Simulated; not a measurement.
# SnI4, PBE: a self-consistent calculation at fixed positions

Program: an electronic-structure code (development build), plane waves with its own PAW datasets. The cell matches entry 1010043 of the Crystallography Open Database, at 1.040 times its volume per atom.

## Input

Lengths are in Å, energies in eV and positions fractional. Keys for the starting density, mixing and convergence are left out.

```yaml
crystal:
  lattice:
    - [6.200258, 0.0, 0.0]
    - [0.0, 6.200258, 0.0]
    - [0.0, 0.0, 6.200258]
  atoms:
    - { symbol: Sn, position: [0.0, 0.0, 0.0] }
    - { symbol: I, position: [0.25, 0.25, 0.25] }
    - { symbol: I, position: [0.75, 0.75, 0.25] }
    - { symbol: I, position: [0.25, 0.75, 0.75] }
    - { symbol: I, position: [0.75, 0.25, 0.75] }
kpoints:
  mp_grid: { grid: [3, 3, 3], shift: [0.5, 0.5, 0.5] }
magnetization:
  spin_polarized: false
scf:
  occupations: { method: fermi_dirac }
  lower_state_search: "off"
hamiltonian:
  pseudopotentials: { kind: paw }
  xc: pbe
basis:
  ecutwfc: 420
```

## Result

- Free energy: -36077.4649 eV per cell, -7215.4930 eV per atom (its zero depends on the PAW datasets)
- Energy extrapolated to zero smearing: -36077.4637 eV per cell
- Valence electrons: 82
- k-points at the start of the run: 4
- Spin: not polarised

Electrons near each atom are the smooth valence density's integral over a sphere (radii in Å: Sn 1.40, I 1.40). The spheres may overlap, only waves up to 11 Å⁻¹ are summed, and the values aren't ionic charges.

| Atom | Electrons |
|---|---|
| Sn 1 | 12.24 |
| I 2 | 15.08 |
| I 3 | 15.08 |
| I 4 | 15.08 |
| I 5 | 15.08 |

Long-wave Fourier components of the smooth valence density, as its integral over the cell times exp(-iG·r), in electrons:

| h k l | d, Å | Re | Im |
|---|---|---|---|
| 0 0 1 | 6.200 | 11.9 | 0.00 |
| 0 1 0 | 6.200 | 11.9 | 0.00 |
| 1 0 0 | 6.200 | 11.9 | 0.00 |
| 0 1 1 | 4.384 | 10.1 | 0.00 |
| 0 1 -1 | 4.384 | 10.1 | 0.00 |
| 1 0 1 | 4.384 | 10.1 | 0.00 |
| 1 0 -1 | 4.384 | 10.1 | 0.00 |
| 1 1 0 | 4.384 | 10.1 | 0.00 |
| 1 -1 0 | 4.384 | 10.1 | 0.00 |
| 1 1 1 | 3.580 | 9.25 | 46.3 |
| 1 1 -1 | 3.580 | 9.25 | -46.3 |
| 1 -1 1 | 3.580 | 9.25 | -46.3 |
| 1 -1 -1 | 3.580 | 9.25 | 46.3 |
| 0 0 2 | 3.100 | -33.2 | 0.00 |

This state isn't known to be the ground state.
